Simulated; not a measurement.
# V2Cl6, PBE: a self-consistent calculation at fixed positions

Program: an electronic-structure code (development build), plane waves with its own PAW datasets. The cell is a known structure type with other elements put in, at an estimated volume. It was generated, and needn't be a real material.

## Input

Lengths are in Å, energies in eV and positions fractional. Keys for the starting density, mixing and convergence are left out.

```yaml
crystal:
  lattice:
    - [7.137481, 0.0, 0.0]
    - [-3.568741, 6.181242, 0.0]
    - [0.0, 0.0, 4.098732]
  atoms:
    - { symbol: V, position: [0.3333, 0.6667, 0.25], spin: 2, spin_axis: [1.0, 0.0, 0.0] }
    - { symbol: V, position: [0.6666, 0.3333, 0.75], spin: 2, spin_axis: [-0.5, 0.86602, 0.0] }
    - { symbol: Cl, position: [0.375, 0.292, 0.25] }
    - { symbol: Cl, position: [0.083, 0.375, 0.75] }
    - { symbol: Cl, position: [0.708, 0.083, 0.25] }
    - { symbol: Cl, position: [0.625, 0.708, 0.75] }
    - { symbol: Cl, position: [0.917, 0.625, 0.25] }
    - { symbol: Cl, position: [0.292, 0.917, 0.75] }
kpoints:
  mp_grid: { grid: [3, 3, 5], shift: [0.0, 0.0, 0.0] }
magnetization:
  noncollinear: true
  spin_orbit: false
scf:
  occupations: { method: cold, width: 0.0465 }
hamiltonian:
  pseudopotentials: { kind: paw }
  xc: pbe
basis:
  ecutwfc: 420
```

## Result

- Free energy: -12306.3805 eV per cell, -1538.2976 eV per atom (its zero depends on the PAW datasets)
- Energy extrapolated to zero smearing: -12306.3819 eV per cell
- Valence electrons: 68
- k-points at the start of the run: 45 (the crystal's symmetry wasn't imposed)
- Spin: spinor wavefunctions
- Total spin moment of the cell: about (-2.6, 3.0, 0.0) μB

Electrons near each atom are the smooth valence density's integral over a sphere (radii in Å: V 1.40, Cl 1.28). The spheres may overlap, only waves up to 11 Å⁻¹ are summed, and the values aren't ionic charges. The spin moments are the program's own, under a smooth weight round each atom that overlaps its neighbours', so an atom can show some of a neighbour's spin and they needn't add up to the total.

| Atom | Electrons | Spin moment (x, y, z), μB |
|---|---|---|
| V 1 | 11.36 | -1.27, 1.49, 0.00 |
| V 2 | 11.36 | -1.27, 1.49, 0.00 |
| Cl 3 | 6.12 | 0.04, -0.05, 0.00 |
| Cl 4 | 6.12 | 0.05, -0.06, 0.00 |
| Cl 5 | 6.11 | 0.06, -0.07, 0.00 |
| Cl 6 | 6.11 | 0.06, -0.07, 0.00 |
| Cl 7 | 6.11 | 0.06, -0.07, 0.00 |
| Cl 8 | 6.12 | 0.05, -0.06, 0.00 |

Long-wave Fourier components of the smooth valence density, as the integral over the cell of the density times exp(-iG·r), in electrons:

| h k l | d, Å | Re | Im |
|---|---|---|---|
| 0 1 0 | 6.181 | -12.4 | -0.02 |
| 1 -1 0 | 6.181 | -12.4 | -0.01 |
| 1 0 0 | 6.181 | -12.4 | -0.03 |
| 1 -2 0 | 3.569 | 7.89 | 0.01 |
| 1 1 0 | 3.569 | 7.89 | 0.02 |
| 2 -1 0 | 3.569 | 7.89 | 0.03 |
| 0 1 1 | 3.416 | 9.11 | 0.00 |
| 0 1 -1 | 3.416 | -9.11 | 0.00 |
| 1 -1 1 | 3.416 | 9.11 | 0.00 |
| 1 -1 -1 | 3.416 | -9.11 | 0.00 |
| 1 0 1 | 3.416 | -9.12 | 0.01 |
| 1 0 -1 | 3.416 | 9.12 | -0.01 |
| 0 2 0 | 3.091 | -10.8 | 0.03 |
| 2 -2 0 | 3.091 | -10.8 | -0.02 |

This state isn't known to be the ground state.
